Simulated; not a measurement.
# Ba4P7SiMn8, PBE: a self-consistent calculation at fixed positions

Program: an electronic-structure code (development build), plane waves with its own PAW datasets. The cell is a crystal's, with a point defect. It was generated, and needn't be a real material.

## Input

Lengths are in Å, energies in eV and positions fractional. Keys for the starting density, mixing and convergence are left out.

```yaml
crystal:
  lattice:
    - [-2.050844, 1.976648, 6.719346]
    - [7.874045, -0.08666, -0.075006]
    - [-0.08666, 7.963006, -0.044222]
  atoms:
    - { symbol: Ba, position: [0.003183, 0.972792, 0.99631] }
    - { symbol: Ba, position: [0.974034, 0.499027, 0.971853] }
    - { symbol: Ba, position: [0.935161, 0.965438, 0.499668] }
    - { symbol: Ba, position: [0.009572, 0.533733, 0.516367] }
    - { symbol: P, position: [0.695111, 0.158035, 0.351321] }
    - { symbol: P, position: [0.680176, 0.660486, 0.329274] }
    - { symbol: P, position: [0.721478, 0.135352, 0.806874] }
    - { symbol: P, position: [0.701999, 0.688135, 0.822599] }
    - { symbol: P, position: [0.339804, 0.355926, 0.146507] }
    - { symbol: P, position: [0.284825, 0.836859, 0.175782] }
    - { symbol: P, position: [0.29539, 0.376847, 0.680918] }
    - { symbol: Si, position: [0.268634, 0.822319, 0.670995] }
    - { symbol: Mn, position: [0.509165, 0.10415, 0.611751] }
    - { symbol: Mn, position: [0.518795, 0.626825, 0.657331] }
    - { symbol: Mn, position: [0.524151, 0.140755, 0.099797] }
    - { symbol: Mn, position: [0.488251, 0.650704, 0.105589] }
    - { symbol: Mn, position: [0.516727, 0.380862, 0.892261] }
    - { symbol: Mn, position: [0.529671, 0.875519, 0.856023] }
    - { symbol: Mn, position: [0.501553, 0.373741, 0.371992] }
    - { symbol: Mn, position: [0.511255, 0.861874, 0.366062] }
kpoints:
  mp_grid: { grid: [3, 3, 3], shift: [0.0, 0.0, 0.0] }
magnetization:
  spin_polarized: false
scf:
  occupations: { method: fermi_dirac }
  lower_state_search: "off"
hamiltonian:
  pseudopotentials: { kind: paw }
  xc: pbe
total_charge: 1
basis:
  ecutwfc: 420
```

## Result

- Free energy: -60931.1151 eV per cell, -3046.5558 eV per atom (its zero depends on the PAW datasets)
- Energy extrapolated to zero smearing: -60930.6302 eV per cell
- Valence electrons: 198
- k-points at the start of the run: 14
- Spin: not polarised

Electrons near each atom are the smooth valence density's integral over a sphere (radii in Å: Ba 1.40, P 1.39, Si 1.40, Mn 1.40). The spheres may overlap, only waves up to 11 Å⁻¹ are summed, and the values aren't ionic charges.

| Atom | Electrons |
|---|---|
| Ba 1 | 7.35 |
| Ba 2 | 7.36 |
| Ba 3 | 7.42 |
| Ba 4 | 7.38 |
| P 5 | 4.79 |
| P 6 | 4.75 |
| P 7 | 4.83 |
| P 8 | 5.19 |
| P 9 | 4.95 |
| P 10 | 4.51 |
| P 11 | 4.58 |
| Si 12 | 3.35 |
| Mn 13 | 14.66 |
| Mn 14 | 15.02 |
| Mn 15 | 14.46 |
| Mn 16 | 14.77 |
| Mn 17 | 14.75 |
| Mn 18 | 15.00 |
| Mn 19 | 14.53 |
| Mn 20 | 14.66 |

Long-wave Fourier components of the smooth valence density, as its integral over the cell times exp(-iG·r), in electrons:

| h k l | d, Å | Re | Im |
|---|---|---|---|
| 0 0 1 | 7.656 | 4.33 | 5.91 |
| 0 1 0 | 7.516 | 0.07 | 9.01 |
| 1 0 0 | 6.710 | -89.5 | 13.3 |
| 1 -1 0 | 5.966 | 0.31 | 5.46 |
| 1 0 1 | 5.915 | -8.23 | -0.49 |
| 0 1 1 | 5.537 | -6.16 | -3.07 |
| 1 -1 1 | 5.226 | -1.44 | -0.78 |
| 0 1 -1 | 5.205 | -0.55 | -0.35 |
| 1 0 -1 | 4.474 | 0.39 | -2.03 |
| 1 1 0 | 4.397 | 0.16 | 7.31 |
| 1 -1 -1 | 4.315 | 6.05 | -2.38 |
| 1 1 1 | 4.227 | 7.60 | -8.38 |
| 0 0 2 | 3.828 | 10.0 | 2.72 |
| 1 0 2 | 3.805 | 1.96 | 0.51 |

This state isn't known to be the ground state.
